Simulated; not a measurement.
# GaO2Cu, r2SCAN +U: a self-consistent calculation at fixed positions

Program: an electronic-structure code (development build), plane waves with its own PAW datasets. The cell is strained, with displaced atoms. It was generated, and needn't be a real material.

## Input

Lengths are in Å, energies in eV and positions fractional. Keys for the starting density, mixing and convergence are left out.

```yaml
crystal:
  lattice:
    - [0.785996, -1.341277, -2.628823]
    - [0.017557, 1.588994, -2.64963]
    - [5.219165, 1.351348, 2.594493]
  atoms:
    - { symbol: Ga, position: [0.49428, 0.524075, 0.507867] }
    - { symbol: O, position: [0.113867, 0.077147, 0.327348] }
    - { symbol: O, position: [0.904334, 0.848464, 0.68232] }
    - { symbol: Cu, position: [0.995516, 0.998396, 0.996399] }
kpoints:
  mp_grid: { grid: [7, 7, 3], shift: [0.0, 0.0, 0.5] }
magnetization:
  spin_polarized: false
scf:
  occupations: { method: gaussian, width: 0.1289 }
hamiltonian:
  pseudopotentials: { kind: paw }
  xc: r2scan
  hubbard:
    projectors: all-electron-ortho-atomic
    sites: [{ species: Cu, l: d, u_eff: 6.72 }]
basis:
  ecutwfc: 500
```

## Result

- Free energy: -11558.4677 eV per cell, -2889.6169 eV per atom (its zero depends on the PAW datasets)
- Energy extrapolated to zero smearing: -11558.4677 eV per cell
- Valence electrons: 44
- k-points at the start of the run: 74
- Spin: not polarised

Electrons near each atom are the smooth valence density's integral over a sphere (radii in Å: Ga 1.40, O 0.95, Cu 1.40). The spheres may overlap, only waves up to 11 Å⁻¹ are summed, and the values aren't ionic charges.

| Atom | Electrons |
|---|---|
| Ga 1 | 12.66 |
| O 2 | 5.76 |
| O 3 | 5.80 |
| Cu 4 | 18.97 |

Eigenvalues of the Hubbard occupation matrices (for one spin):

- Cu 4 3d: 0.91 1.00 1.00 1.00 1.00

Long-wave Fourier components of the smooth valence density, as the integral over the cell of the density times exp(-iG·r), in electrons:

| h k l | d, Å | Re | Im |
|---|---|---|---|
| 0 0 1 | 5.732 | 1.19 | 1.09 |
| 0 0 2 | 2.866 | 17.7 | 0.12 |
| 1 1 -1 | 2.636 | 11.7 | 2.11 |
| 0 1 0 | 2.621 | 11.4 | 2.83 |
| 1 0 0 | 2.593 | 11.7 | -0.28 |
| 1 1 0 | 2.560 | 23.2 | -0.14 |
| 0 1 -1 | 2.530 | 23.5 | -0.45 |
| 1 0 -1 | 2.501 | 23.0 | 0.71 |
| 0 1 1 | 2.260 | 13.6 | -2.44 |
| 1 1 -2 | 2.258 | 14.0 | -1.72 |
| 1 0 1 | 2.245 | 13.8 | 1.09 |
| 1 1 1 | 2.122 | -1.49 | 1.02 |
| 0 1 -2 | 2.095 | -1.41 | -1.88 |
| 1 0 -2 | 2.077 | -1.49 | -1.20 |

This state isn't known to be the ground state.
